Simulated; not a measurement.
# In4Au2Ca2, PBE0: a self-consistent calculation at fixed positions

Program: an electronic-structure code (development build), plane waves with its own PAW datasets. The cell is strained, with displaced atoms. It was generated, and needn't be a real material.

## Input

Lengths are in Å, energies in eV and positions fractional. Keys for the starting density, mixing and convergence are left out.

```yaml
crystal:
  lattice:
    - [4.372069, 0.002313, -0.005586]
    - [2.183311, -5.199288, -0.027866]
    - [0.009298, -0.035445, -7.266249]
  atoms:
    - { symbol: In, position: [0.383653, 0.278408, 0.932968] }
    - { symbol: In, position: [0.609515, 0.728132, 0.46007] }
    - { symbol: In, position: [0.598758, 0.751973, 0.066444] }
    - { symbol: In, position: [0.364152, 0.220386, 0.536515] }
    - { symbol: Au, position: [0.782658, 0.448551, 0.792746] }
    - { symbol: Au, position: [0.211042, 0.550542, 0.247892] }
    - { symbol: Ca, position: [0.032355, 0.830401, 0.75928] }
    - { symbol: Ca, position: [0.938109, 0.138537, 0.288437] }
kpoints:
  mp_grid: { grid: [3, 2, 2], shift: [0, 0, 0] }
magnetization:
  spin_polarized: false
scf:
  occupations: { method: gaussian, width: 0.0102 }
hamiltonian:
  pseudopotentials: { kind: paw }
  xc: pbe0
basis:
  ecutwfc: 420
```

## Result

The hybrid ran on the mesh above. Its free energy and density were then corrected to a 5×4×3 mesh, by adding the change that a PBE run showed between the two meshes.

- Free energy: -52340.8545 eV per cell, -6542.6068 eV per atom (its zero depends on the PAW datasets)
- Valence electrons: 110
- k-points at the start of the run: 8
- Spin: not polarised

Electrons near each atom are the smooth valence density's integral over a sphere (radii in Å: In 1.40, Au 1.40, Ca 1.40). The spheres may overlap, only waves up to 11 Å⁻¹ are summed, and the values aren't ionic charges.

| Atom | Electrons |
|---|---|
| In 1 | 11.76 |
| In 2 | 11.69 |
| In 3 | 11.72 |
| In 4 | 11.70 |
| Au 5 | 18.17 |
| Au 6 | 18.08 |
| Ca 7 | 8.56 |
| Ca 8 | 8.56 |

Long-wave Fourier components of the smooth valence density, as its integral over the cell times exp(-iG·r), in electrons:

| h k l | d, Å | Re | Im |
|---|---|---|---|
| 0 0 1 | 7.266 | 1.91 | -0.59 |
| 0 1 0 | 5.200 | -22.8 | 1.05 |
| 0 1 1 | 4.248 | 3.20 | 0.10 |
| 0 1 -1 | 4.210 | -16.6 | 1.11 |
| 1 0 0 | 4.032 | -8.45 | -0.56 |
| 1 1 0 | 4.029 | -10.2 | -0.70 |
| 0 0 2 | 3.633 | -10.0 | 10.8 |
| 1 1 1 | 3.533 | 11.9 | -0.28 |
| 1 0 -1 | 3.528 | 14.1 | 2.54 |
| 1 0 1 | 3.523 | -15.3 | 3.48 |
| 1 1 -1 | 3.514 | -7.67 | 2.01 |
| 0 1 2 | 2.992 | 22.0 | -7.10 |
| 0 1 -2 | 2.965 | 6.56 | 4.05 |
| 1 -1 0 | 2.718 | 10.7 | 0.49 |

This state isn't known to be the ground state.
